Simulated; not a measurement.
# P4Cr2, PBE: a self-consistent calculation at fixed positions

Program: an electronic-structure code (development build), plane waves with its own PAW datasets. The cell is strained, with displaced atoms. It was generated, and needn't be a real material.

## Input

Lengths are in Å, energies in eV and positions fractional. Keys for the starting density, mixing and convergence are left out.

```yaml
crystal:
  lattice:
    - [0.002138, 2.91633, -0.001475]
    - [3.940471, -1.455271, -0.00949]
    - [-0.573365, 1.460736, -5.929054]
  atoms:
    - { symbol: P, position: [0.604656, 0.813982, 0.597089] }
    - { symbol: P, position: [0.399842, 0.195634, 0.397805] }
    - { symbol: P, position: [0.134038, 0.247092, 0.97161] }
    - { symbol: P, position: [0.862905, 0.728736, 0.03445] }
    - { symbol: Cr, position: [0.832378, 0.3917, 0.68996] }
    - { symbol: Cr, position: [0.140737, 0.598451, 0.306235] }
kpoints:
  mp_grid: { grid: [7, 5, 3], shift: [0.0, 0.5, 0.5] }
magnetization:
  spin_polarized: false
scf:
  occupations: { method: fermi_dirac }
  lower_state_search: "off"
hamiltonian:
  pseudopotentials: { kind: paw }
  xc: pbe
basis:
  ecutwfc: 420
```

## Result

- Free energy: -9780.1154 eV per cell, -1630.0192 eV per atom (its zero depends on the PAW datasets)
- Energy extrapolated to zero smearing: -9780.0852 eV per cell
- Valence electrons: 48
- k-points at the start of the run: 53
- Spin: not polarised

Electrons near each atom are the smooth valence density's integral over a sphere (radii in Å: P 1.39, Cr 1.40). The spheres may overlap, only waves up to 11 Å⁻¹ are summed, and the values aren't ionic charges.

| Atom | Electrons |
|---|---|
| P 1 | 5.27 |
| P 2 | 5.33 |
| P 3 | 5.28 |
| P 4 | 5.35 |
| Cr 5 | 14.63 |
| Cr 6 | 14.76 |

Long-wave Fourier components of the smooth valence density, as the integral over the cell of the density times exp(-iG·r), in electrons:

| h k l | d, Å | Re | Im |
|---|---|---|---|
| 0 0 1 | 5.930 | -7.66 | -0.35 |
| 0 1 0 | 3.924 | -15.8 | -0.62 |
| 0 1 -1 | 3.424 | -5.76 | -0.27 |
| 0 1 1 | 3.140 | 13.8 | 0.81 |
| 0 0 2 | 2.965 | -9.83 | -0.42 |
| 1 0 0 | 2.684 | 9.53 | 0.89 |
| 1 -1 1 | 2.682 | 10.5 | 0.54 |
| 1 0 1 | 2.647 | -13.9 | -1.66 |
| 1 -1 0 | 2.643 | -13.9 | -1.00 |
| 0 1 -2 | 2.480 | 13.7 | 0.11 |
| 1 -1 2 | 2.284 | 9.69 | 0.60 |
| 1 0 -1 | 2.283 | 10.9 | 0.62 |
| 0 1 2 | 2.265 | 4.85 | 0.17 |
| 1 0 2 | 2.216 | 3.45 | 0.18 |

This state isn't known to be the ground state. Spin polarisation was switched off, and a magnetic state may lie much lower.
